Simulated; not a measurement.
# Sn8Ni8Y8, a composed functional: a self-consistent calculation at fixed positions

Program: an electronic-structure code (development build), plane waves with its own PAW datasets. The cell is strained, with displaced atoms. It was generated, and needn't be a real material.

## Input

Lengths are in Å, energies in eV and positions fractional. Keys for the starting density, mixing and convergence are left out.

```yaml
crystal:
  lattice:
    - [7.189823, -0.006607, 0.004364]
    - [-0.008237, 8.953809, -0.000912]
    - [0.004695, -0.000787, 7.690423]
  atoms:
    - { symbol: Sn, position: [0.310741, 0.121638, 0.446307] }
    - { symbol: Sn, position: [0.310523, 0.61128, 0.426165] }
    - { symbol: Sn, position: [0.221662, 0.372335, 0.91312] }
    - { symbol: Sn, position: [0.215479, 0.851792, 0.891879] }
    - { symbol: Sn, position: [0.79519, 0.118179, 0.116918] }
    - { symbol: Sn, position: [0.825727, 0.620276, 0.080063] }
    - { symbol: Sn, position: [0.655601, 0.403768, 0.5955] }
    - { symbol: Sn, position: [0.670373, 0.854, 0.560823] }
    - { symbol: Ni, position: [0.249629, 0.138888, 0.089949] }
    - { symbol: Ni, position: [0.137076, 0.602373, 0.147136] }
    - { symbol: Ni, position: [0.269887, 0.37099, 0.61647] }
    - { symbol: Ni, position: [0.289131, 0.897763, 0.592943] }
    - { symbol: Ni, position: [0.683692, 0.123066, 0.381214] }
    - { symbol: Ni, position: [0.685693, 0.599701, 0.421124] }
    - { symbol: Ni, position: [0.822514, 0.367513, 0.895573] }
    - { symbol: Ni, position: [0.829584, 0.885057, 0.891713] }
    - { symbol: "Y", position: [0.021434, 0.139195, 0.670916] }
    - { symbol: "Y", position: [0.001393, 0.658921, 0.682243] }
    - { symbol: "Y", position: [0.426324, 0.353902, 0.177842] }
    - { symbol: "Y", position: [0.460803, 0.855521, 0.182969] }
    - { symbol: "Y", position: [0.506102, 0.137697, 0.823208] }
    - { symbol: "Y", position: [0.499799, 0.629345, 0.806507] }
    - { symbol: "Y", position: [0.010809, 0.386804, 0.320736] }
    - { symbol: "Y", position: [0.948326, 0.858812, 0.261954] }
kpoints:
  mp_grid: { grid: [3, 2, 3], shift: [0.5, 0.5, 0.5] }
magnetization:
  spin_polarized: false
scf:
  occupations: { method: fermi_dirac, width: 0.0401 }
  lower_state_search: "off"
hamiltonian:
  pseudopotentials: { kind: paw }
  xc: { exchange: b88, correlation: lda }
basis:
  ecutwfc: 420
```

## Result

- Free energy: -127090.8477 eV per cell, -5295.4520 eV per atom (its zero depends on the PAW datasets)
- Energy extrapolated to zero smearing: -127090.8113 eV per cell
- Valence electrons: 344
- k-points at the start of the run: 9
- Spin: not polarised

Electrons near each atom are the smooth valence density's integral over a sphere (radii in Å: Sn 1.40, Ni 1.38, Y 1.40). The spheres may overlap, only waves up to 11 Å⁻¹ are summed, and the values aren't ionic charges.

| Atom | Electrons |
|---|---|
| Sn 1 | 12.67 |
| Sn 2 | 12.59 |
| Sn 3 | 12.78 |
| Sn 4 | 12.64 |
| Sn 5 | 12.65 |
| Sn 6 | 12.63 |
| Sn 7 | 12.62 |
| Sn 8 | 12.49 |
| Ni 9 | 17.76 |
| Ni 10 | 17.97 |
| Ni 11 | 17.94 |
| Ni 12 | 17.89 |
| Ni 13 | 17.80 |
| Ni 14 | 17.92 |
| Ni 15 | 17.51 |
| Ni 16 | 17.54 |
| Y 17 | 8.95 |
| Y 18 | 8.97 |
| Y 19 | 9.22 |
| Y 20 | 8.90 |
| Y 21 | 8.96 |
| Y 22 | 9.01 |
| Y 23 | 9.00 |
| Y 24 | 9.04 |

Long-wave Fourier components of the smooth valence density, as its integral over the cell times exp(-iG·r), in electrons:

| h k l | d, Å | Re | Im |
|---|---|---|---|
| 0 1 0 | 8.954 | -6.21 | -3.34 |
| 0 0 1 | 7.690 | -4.96 | 0.60 |
| 1 0 0 | 7.190 | -0.55 | -10.3 |
| 0 1 -1 | 5.835 | 3.35 | -6.46 |
| 0 1 1 | 5.833 | 3.01 | -4.00 |
| 1 -1 0 | 5.611 | 1.91 | -8.40 |
| 1 1 0 | 5.601 | -19.5 | 9.66 |
| 1 0 1 | 5.255 | 43.7 | 0.61 |
| 1 0 -1 | 5.249 | 32.1 | 3.39 |
| 1 -1 1 | 4.535 | 0.14 | 8.43 |
| 1 -1 -1 | 4.530 | -9.56 | -17.1 |
| 1 1 1 | 4.529 | 10.2 | 23.3 |
| 1 1 -1 | 4.526 | -22.2 | 4.96 |
| 0 2 0 | 4.477 | 2.25 | -0.18 |

This state isn't known to be the ground state.
